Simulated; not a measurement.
# SiAg2S4Ba, PBE with spin-orbit coupling: a self-consistent calculation at fixed positions

Program: an electronic-structure code (development build), plane waves with its own PAW datasets. The cell is a known structure type with other elements put in, then strained and with its atoms displaced. It was generated, and needn't be a real material.

## Input

Lengths are in Å, energies in eV and positions fractional. Keys for the starting density, mixing and convergence are left out.

```yaml
crystal:
  lattice:
    - [-3.506875, 3.451985, 4.057544]
    - [3.487717, -3.363169, 3.965583]
    - [3.470363, 3.326656, -3.9819]
  atoms:
    - { symbol: Si, position: [0.495911, 0.491375, 0.987156] }
    - { symbol: Ag, position: [0.751716, 0.25593, 0.504164] }
    - { symbol: Ag, position: [0.246081, 0.752374, 0.486097] }
    - { symbol: S, position: [0.507898, 0.527866, 0.353914] }
    - { symbol: S, position: [0.45744, 0.844166, 0.997576] }
    - { symbol: S, position: [0.14882, 0.16325, 0.630149] }
    - { symbol: S, position: [0.837902, 0.48206, 0.008327] }
    - { symbol: Ba, position: [0.992273, 0.999213, 0.010608] }
kpoints:
  mp_grid: { grid: [4, 4, 4], shift: [0.0, 0.5, 0.0] }
magnetization:
  noncollinear: true
  spin_orbit: true
scf:
  occupations: { method: fermi_dirac }
hamiltonian:
  pseudopotentials: { kind: paw_fr }
  xc: pbe
basis:
  ecutwfc: 420
```

## Result

- Free energy: -25391.2987 eV per cell, -3173.9123 eV per atom (its zero depends on the PAW datasets)
- Energy extrapolated to zero smearing: -25391.2986 eV per cell
- Valence electrons: 76
- k-points at the start of the run: 32
- Spin: spinor wavefunctions, with every site's spin moment under 0.01 μB

Electrons near each atom are the smooth valence density's integral over a sphere (radii in Å: Si 1.40, Ag 1.40, S 1.32, Ba 1.40). The spheres may overlap, only waves up to 11 Å⁻¹ are summed, and the values aren't ionic charges.

| Atom | Electrons |
|---|---|
| Si 1 | 3.84 |
| Ag 2 | 17.96 |
| Ag 3 | 18.00 |
| S 4 | 5.41 |
| S 5 | 5.36 |
| S 6 | 5.43 |
| S 7 | 5.45 |
| Ba 8 | 7.33 |

Long-wave Fourier components of the smooth valence density, as its integral over the cell times exp(-iG·r), in electrons:

| h k l | d, Å | Re | Im |
|---|---|---|---|
| 1 0 -1 | 5.268 | 1.09 | 0.48 |
| 0 1 0 | 5.244 | -0.43 | 0.09 |
| 1 0 0 | 5.234 | 0.75 | -0.53 |
| 0 1 -1 | 5.121 | -1.70 | 0.52 |
| 1 -1 0 | 4.881 | -20.8 | -0.47 |
| 0 0 1 | 4.829 | -20.3 | -1.67 |
| 1 1 -1 | 4.011 | -28.7 | 1.94 |
| 1 -1 -1 | 3.479 | 24.8 | -0.32 |
| 1 -1 1 | 3.389 | 24.3 | 0.72 |
| 2 0 -1 | 3.128 | 28.8 | 8.90 |
| 1 1 0 | 3.105 | 30.1 | -8.64 |
| 0 2 -1 | 3.070 | 30.0 | 6.72 |
| 1 1 -2 | 3.066 | 29.4 | -9.94 |
| 2 -1 -1 | 2.912 | 3.96 | -4.74 |

This state isn't known to be the ground state.
